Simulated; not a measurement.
# La2Te6Yb2, a composed functional: a self-consistent calculation at fixed positions

Program: an electronic-structure code (development build), plane waves with its own PAW datasets. The cell is a known structure type with other elements put in, at an estimated volume. It was generated, and needn't be a real material.

## Input

Lengths are in Å, energies in eV and positions fractional. Keys for the starting density, mixing and convergence are left out.

```yaml
crystal:
  lattice:
    - [4.24499639, 0.0, 0.0]
    - [2.1224977, -6.84262042, 0.0]
    - [0.0, 0.0, -10.38046608]
  atoms:
    - { symbol: La, position: [0.74759, 0.50482, 0.75] }
    - { symbol: La, position: [0.25241, 0.49518, 0.25] }
    - { symbol: Te, position: [0.0831, 0.8338, 0.75] }
    - { symbol: Te, position: [0.9169, 0.1662, 0.25] }
    - { symbol: Yb, position: [0.0, 0.0, 0.0] }
    - { symbol: Yb, position: [0.0, 0.0, 0.5] }
    - { symbol: Te, position: [0.35719, 0.28562, 0.9393] }
    - { symbol: Te, position: [0.64281, 0.71438, 0.4393] }
    - { symbol: Te, position: [0.64281, 0.71438, 0.0607] }
    - { symbol: Te, position: [0.35719, 0.28562, 0.5607] }
kpoints:
  mp_grid: { grid: [5, 3, 2], shift: [0.5, 0.5, 0.5] }
magnetization:
  spin_polarized: false
scf:
  occupations: { method: gaussian, width: 0.1449 }
  lower_state_search: "off"
hamiltonian:
  pseudopotentials: { kind: paw }
  xc: { exchange: rpw86, correlation: lda }
basis:
  ecutwfc: 420
```

## Result

- Free energy: -83193.0183 eV per cell, -8319.3018 eV per atom (its zero depends on the PAW datasets)
- Energy extrapolated to zero smearing: -83192.9661 eV per cell
- Valence electrons: 166
- k-points at the start of the run: 8
- Spin: not polarised

Electrons near each atom are the smooth valence density's integral over a sphere (radii in Å: La 1.40, Te 1.40, Yb 1.40). The spheres may overlap, only waves up to 11 Å⁻¹ are summed, and the values aren't ionic charges.

| Atom | Electrons |
|---|---|
| La 1 | 8.23 |
| La 2 | 8.23 |
| Te 3 | 14.41 |
| Te 4 | 14.41 |
| Yb 5 | 22.20 |
| Yb 6 | 22.20 |
| Te 7 | 14.33 |
| Te 8 | 14.33 |
| Te 9 | 14.33 |
| Te 10 | 14.33 |

Long-wave Fourier components of the smooth valence density, as its integral over the cell times exp(-iG·r), in electrons:

| h k l | d, Å | Re | Im |
|---|---|---|---|
| 0 1 0 | 6.843 | 28.1 | 0.00 |
| 0 1 1 | 5.713 | -4.31 | 0.00 |
| 0 1 -1 | 5.713 | 4.31 | 0.00 |
| 0 0 2 | 5.190 | 38.0 | 0.00 |
| 0 1 2 | 4.135 | 30.9 | 0.00 |
| 0 1 -2 | 4.135 | 30.9 | 0.00 |
| 1 0 0 | 4.054 | 28.8 | 0.00 |
| 1 1 0 | 4.054 | 28.8 | 0.00 |
| 1 0 1 | 3.777 | 13.4 | 0.00 |
| 1 0 -1 | 3.777 | -13.4 | 0.00 |
| 1 1 1 | 3.777 | -13.4 | 0.00 |
| 1 1 -1 | 3.777 | 13.4 | 0.00 |
| 0 2 0 | 3.421 | -3.36 | 0.00 |
| 0 2 1 | 3.249 | -23.6 | 0.00 |

This state isn't known to be the ground state.
